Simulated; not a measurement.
# Rb2Ho6Mn2, PBE: a self-consistent calculation at fixed positions

Program: an electronic-structure code (development build), plane waves with its own PAW datasets. The cell is disordered. It was generated, and needn't be a real material.

## Input

Lengths are in Å, energies in eV and positions fractional. Keys for the starting density, mixing and convergence are left out.

```yaml
crystal:
  lattice:
    - [7.847655, 0.886151, -0.340302]
    - [0.887639, 7.624195, 0.924701]
    - [-0.226967, 0.620339, 5.30333]
  atoms:
    - { symbol: Rb, position: [0.804973, 0.865345, 0.753871] }
    - { symbol: Rb, position: [0.394677, 0.160705, 0.476423] }
    - { symbol: Ho, position: [0.03373, 0.473087, 0.16124] }
    - { symbol: Ho, position: [0.225598, 0.80936, 0.407829] }
    - { symbol: Ho, position: [0.374989, 0.603613, 0.992125] }
    - { symbol: Ho, position: [0.062291, 0.170398, 0.835694] }
    - { symbol: Ho, position: [0.69433, 0.472193, 0.449335] }
    - { symbol: Ho, position: [0.62777, 0.226734, 0.978582] }
    - { symbol: Mn, position: [0.601847, 0.865126, 0.243021] }
    - { symbol: Mn, position: [0.940115, 0.126322, 0.33892] }
kpoints:
  mp_grid: { grid: [3, 3, 4], shift: [0.5, 0.0, 0.5] }
magnetization:
  spin_polarized: false
scf:
  occupations: { method: fermi_dirac }
  lower_state_search: "off"
hamiltonian:
  pseudopotentials: { kind: paw }
  xc: pbe
basis:
  ecutwfc: 420
```

## Result

- Free energy: -82224.7110 eV per cell, -8222.4711 eV per atom (its zero depends on the PAW datasets)
- Energy extrapolated to zero smearing: -82222.6184 eV per cell
- Valence electrons: 174
- k-points at the start of the run: 18
- Spin: not polarised

Electrons near each atom are the smooth valence density's integral over a sphere (radii in Å: Rb 1.40, Ho 1.40, Mn 1.40). The spheres may overlap, only waves up to 11 Å⁻¹ are summed, and the values aren't ionic charges.

| Atom | Electrons |
|---|---|
| Rb 1 | 7.55 |
| Rb 2 | 7.57 |
| Ho 3 | 19.02 |
| Ho 4 | 18.98 |
| Ho 5 | 19.04 |
| Ho 6 | 18.99 |
| Ho 7 | 19.02 |
| Ho 8 | 19.07 |
| Mn 9 | 14.13 |
| Mn 10 | 14.33 |

Long-wave Fourier components of the smooth valence density, as its integral over the cell times exp(-iG·r), in electrons:

| h k l | d, Å | Re | Im |
|---|---|---|---|
| 1 0 0 | 7.649 | 4.32 | 4.07 |
| 0 1 0 | 7.302 | -5.73 | -13.1 |
| 1 1 0 | 6.068 | 29.4 | -20.2 |
| 0 0 1 | 5.160 | 9.19 | -30.5 |
| 0 1 1 | 4.822 | 3.70 | -5.08 |
| 1 -1 0 | 4.738 | -15.6 | 19.5 |
| 1 0 -1 | 4.558 | -7.93 | -5.01 |
| 1 1 1 | 4.156 | -9.30 | 30.7 |
| 1 0 1 | 4.044 | -2.60 | -3.90 |
| 1 -1 -1 | 4.007 | -12.5 | 6.22 |
| 2 0 0 | 3.824 | 7.22 | -26.8 |
| 0 1 -1 | 3.790 | -26.4 | -23.4 |
| 2 1 0 | 3.787 | -12.9 | -33.3 |
| 1 1 -1 | 3.739 | 0.89 | 16.5 |

This state isn't known to be the ground state.
